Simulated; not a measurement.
# Ag2Se2K2, PBEsol: a self-consistent calculation at fixed positions

Program: an electronic-structure code (development build), plane waves with its own PAW datasets. The cell matches entry 1509424 of the Crystallography Open Database, at 1.011 times its volume per atom.

## Input

Lengths are in Å, energies in eV and positions fractional. Keys for the starting density, mixing and convergence are left out.

```yaml
crystal:
  lattice:
    - [4.535951, 0.0, 0.0]
    - [0.0, 4.535951, 0.0]
    - [0.0, 0.0, 7.616784]
  atoms:
    - { symbol: Ag, position: [0.0, 0.0, 0.0] }
    - { symbol: Ag, position: [0.5, 0.5, 0.0] }
    - { symbol: Se, position: [0.0, 0.5, 0.2158] }
    - { symbol: Se, position: [0.5, 0.0, 0.7842] }
    - { symbol: K, position: [0.0, 0.5, 0.6579] }
    - { symbol: K, position: [0.5, 0.0, 0.3421] }
kpoints:
  mp_grid: { grid: [4, 4, 3], shift: [0.0, 0.0, 0.5] }
magnetization:
  spin_polarized: false
scf:
  occupations: { method: fermi_dirac }
  lower_state_search: "off"
hamiltonian:
  pseudopotentials: { kind: paw }
  xc: pbesol
basis:
  ecutwfc: 420
```

## Result

- Free energy: -28928.7911 eV per cell, -4821.4652 eV per atom (its zero depends on the PAW datasets)
- Energy extrapolated to zero smearing: -28928.7890 eV per cell
- Valence electrons: 88
- k-points at the start of the run: 12
- Spin: not polarised

Electrons near each atom are the smooth valence density's integral over a sphere (radii in Å: Ag 1.40, Se 1.40, K 1.40). The spheres may overlap, only waves up to 11 Å⁻¹ are summed, and the values aren't ionic charges.

| Atom | Electrons |
|---|---|
| Ag 1 | 17.97 |
| Ag 2 | 17.97 |
| Se 3 | 14.98 |
| Se 4 | 14.98 |
| K 5 | 7.85 |
| K 6 | 7.85 |

Long-wave Fourier components of the smooth valence density, as the integral over the cell of the density times exp(-iG·r), in electrons:

| h k l | d, Å | Re | Im |
|---|---|---|---|
| 0 0 1 | 7.617 | 33.2 | 0.00 |
| 0 1 1 | 3.897 | 0.00 | 14.4 |
| 0 1 -1 | 3.897 | 0.00 | -14.4 |
| 1 0 1 | 3.897 | 0.00 | -14.4 |
| 1 0 -1 | 3.897 | 0.00 | 14.4 |
| 0 0 2 | 3.808 | 1.41 | 0.00 |
| 1 1 0 | 3.207 | -6.97 | 0.00 |
| 1 -1 0 | 3.207 | -6.97 | 0.00 |
| 1 1 1 | 2.956 | 26.0 | 0.00 |
| 1 1 -1 | 2.956 | 26.0 | 0.00 |
| 1 -1 1 | 2.956 | 26.0 | 0.00 |
| 1 -1 -1 | 2.956 | 26.0 | 0.00 |
| 0 1 2 | 2.917 | 0.00 | 17.8 |
| 0 1 -2 | 2.917 | 0.00 | -17.8 |

This state isn't known to be the ground state.
